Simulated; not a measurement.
# Y3S6Ni, PBE0: a self-consistent calculation at fixed positions

Program: an electronic-structure code (development build), plane waves with its own PAW datasets. The cell is a known structure type with other elements put in, then strained and with its atoms displaced. It was generated, and needn't be a real material.

## Input

Lengths are in Å, energies in eV and positions fractional. Keys for the starting density, mixing and convergence are left out.

```yaml
crystal:
  lattice:
    - [6.043656, -0.00087, -0.003972]
    - [-3.022582, 5.230121, 0.00208]
    - [-3.025903, 1.743768, 5.817521]
  atoms:
    - { symbol: "Y", position: [0.340475, 0.688471, 0.98678] }
    - { symbol: "Y", position: [0.637492, 0.314068, 0.976581] }
    - { symbol: S, position: [0.631406, 0.76927, 0.756828] }
    - { symbol: S, position: [0.270864, 0.105749, 0.688962] }
    - { symbol: S, position: [0.891937, 0.365801, 0.72258] }
    - { symbol: S, position: [0.382718, 0.204431, 0.243402] }
    - { symbol: S, position: [0.749397, 0.955684, 0.25463] }
    - { symbol: S, position: [0.082931, 0.573502, 0.262743] }
    - { symbol: "Y", position: [0.992885, 0.988145, 0.98916] }
    - { symbol: Ni, position: [0.469498, 0.485163, 0.513984] }
kpoints:
  mp_grid: { grid: [2, 2, 2], shift: [0, 0, 0] }
magnetization:
  spin_polarized: false
scf:
  occupations: { method: methfessel_paxton, width: 0.0301 }
hamiltonian:
  pseudopotentials: { kind: paw }
  xc: pbe0
basis:
  ecutwfc: 420
```

## Result

The hybrid ran on the mesh above. Its free energy and density were then corrected to a 4×4×3 mesh, by adding the change that a PBE run showed between the two meshes.

- Free energy: -22815.7258 eV per cell, -2281.5726 eV per atom (its zero depends on the PAW datasets)
- Valence electrons: 87
- k-points at the start of the run: 8
- Spin: not polarised

Electrons near each atom are the smooth valence density's integral over a sphere (radii in Å: Y 1.40, S 1.32, Ni 1.38). The spheres may overlap, only waves up to 11 Å⁻¹ are summed, and the values aren't ionic charges.

| Atom | Electrons |
|---|---|
| Y 1 | 9.12 |
| Y 2 | 9.48 |
| S 3 | 5.71 |
| S 4 | 5.71 |
| S 5 | 5.47 |
| S 6 | 5.51 |
| S 7 | 5.54 |
| S 8 | 5.46 |
| Y 9 | 9.60 |
| Ni 10 | 17.74 |

Long-wave Fourier components of the smooth valence density, as its integral over the cell times exp(-iG·r), in electrons:

| h k l | d, Å | Re | Im |
|---|---|---|---|
| 0 0 1 | 5.816 | 6.68 | 3.56 |
| 1 -1 -1 | 5.014 | -15.9 | -4.24 |
| 1 0 0 | 5.010 | -16.8 | -2.33 |
| 0 1 0 | 5.009 | -11.3 | -3.72 |
| 1 0 -1 | 4.489 | 15.6 | 6.43 |
| 1 -1 0 | 4.486 | 14.8 | 1.45 |
| 0 1 1 | 4.486 | 17.6 | 1.12 |
| 1 -1 -2 | 3.353 | 15.8 | 3.00 |
| 0 1 -1 | 3.349 | 14.4 | 4.60 |
| 1 0 1 | 3.348 | 9.97 | 1.24 |
| 2 -1 -1 | 3.022 | 24.5 | 5.63 |
| 1 -2 -1 | 3.020 | 19.7 | 1.10 |
| 1 1 0 | 3.020 | 19.8 | 5.26 |
| 0 0 2 | 2.908 | 13.7 | -1.44 |

This state isn't known to be the ground state.
